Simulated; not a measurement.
# Cd2V4O8, r2SCAN: a self-consistent calculation at fixed positions

Program: an electronic-structure code (development build), plane waves with its own PAW datasets. The cell is strained, with displaced atoms. It was generated, and needn't be a real material.

## Input

Lengths are in Å, energies in eV and positions fractional. Keys for the starting density, mixing and convergence are left out.

```yaml
crystal:
  lattice:
    - [0.051111, 4.572357, 4.322899]
    - [4.260457, 0.112094, 4.261917]
    - [4.40571, 4.656628, -0.033159]
  atoms:
    - { symbol: Cd, position: [0.99046, 0.015867, 0.995668] }
    - { symbol: Cd, position: [0.251996, 0.191238, 0.250816] }
    - { symbol: V, position: [0.625413, 0.61654, 0.62156] }
    - { symbol: V, position: [0.15108, 0.593128, 0.608339] }
    - { symbol: V, position: [0.647781, 0.663982, 0.10161] }
    - { symbol: V, position: [0.605232, 0.168841, 0.629131] }
    - { symbol: O, position: [0.404207, 0.355925, 0.416695] }
    - { symbol: O, position: [0.448881, 0.848759, 0.866839] }
    - { symbol: O, position: [0.37768, 0.404618, 0.817378] }
    - { symbol: O, position: [0.888316, 0.386558, 0.846925] }
    - { symbol: O, position: [0.818292, 0.415102, 0.378224] }
    - { symbol: O, position: [0.864337, 0.86317, 0.834714] }
    - { symbol: O, position: [0.397862, 0.823831, 0.406462] }
    - { symbol: O, position: [0.845159, 0.861164, 0.441558] }
kpoints:
  mp_grid: { grid: [4, 4, 4], shift: [0.0, 0.0, 0.5] }
magnetization:
  spin_polarized: false
scf:
  occupations: { method: gaussian, width: 0.0438 }
  lower_state_search: "off"
hamiltonian:
  pseudopotentials: { kind: paw }
  xc: r2scan
basis:
  ecutwfc: 500
```

## Result

- Free energy: -32757.3372 eV per cell, -2339.8098 eV per atom (its zero depends on the PAW datasets)
- Energy extrapolated to zero smearing: -32757.3271 eV per cell
- Valence electrons: 140
- k-points at the start of the run: 32
- Spin: not polarised

Electrons near each atom are the smooth valence density's integral over a sphere (radii in Å: Cd 1.40, V 1.40, O 0.95). The spheres may overlap, only waves up to 11 Å⁻¹ are summed, and the values aren't ionic charges.

| Atom | Electrons |
|---|---|
| Cd 1 | 19.06 |
| Cd 2 | 19.01 |
| V 3 | 12.66 |
| V 4 | 12.77 |
| V 5 | 12.62 |
| V 6 | 13.08 |
| O 7 | 5.75 |
| O 8 | 5.70 |
| O 9 | 5.81 |
| O 10 | 5.79 |
| O 11 | 5.77 |
| O 12 | 5.75 |
| O 13 | 5.85 |
| O 14 | 5.68 |

Long-wave Fourier components of the smooth valence density, as its integral over the cell times exp(-iG·r), in electrons:

| h k l | d, Å | Re | Im |
|---|---|---|---|
| 0 0 1 | 5.166 | -4.52 | 5.81 |
| 1 1 1 | 5.110 | -11.2 | -1.52 |
| 1 0 0 | 5.039 | -4.31 | 3.36 |
| 0 1 0 | 4.943 | 1.83 | -0.68 |
| 1 0 1 | 4.555 | 3.87 | 1.76 |
| 1 1 0 | 4.308 | -2.82 | -5.54 |
| 0 1 1 | 4.304 | 8.53 | -7.15 |
| 1 1 2 | 3.200 | 29.5 | 4.50 |
| 2 1 1 | 3.141 | 28.8 | 2.28 |
| 0 1 -1 | 3.119 | 28.8 | 9.18 |
| 1 0 -1 | 3.079 | 29.6 | 4.27 |
| 1 -1 0 | 3.061 | 29.1 | -0.79 |
| 1 2 1 | 3.012 | 23.7 | 5.13 |
| 1 0 2 | 2.753 | 17.7 | 22.9 |

This state isn't known to be the ground state.
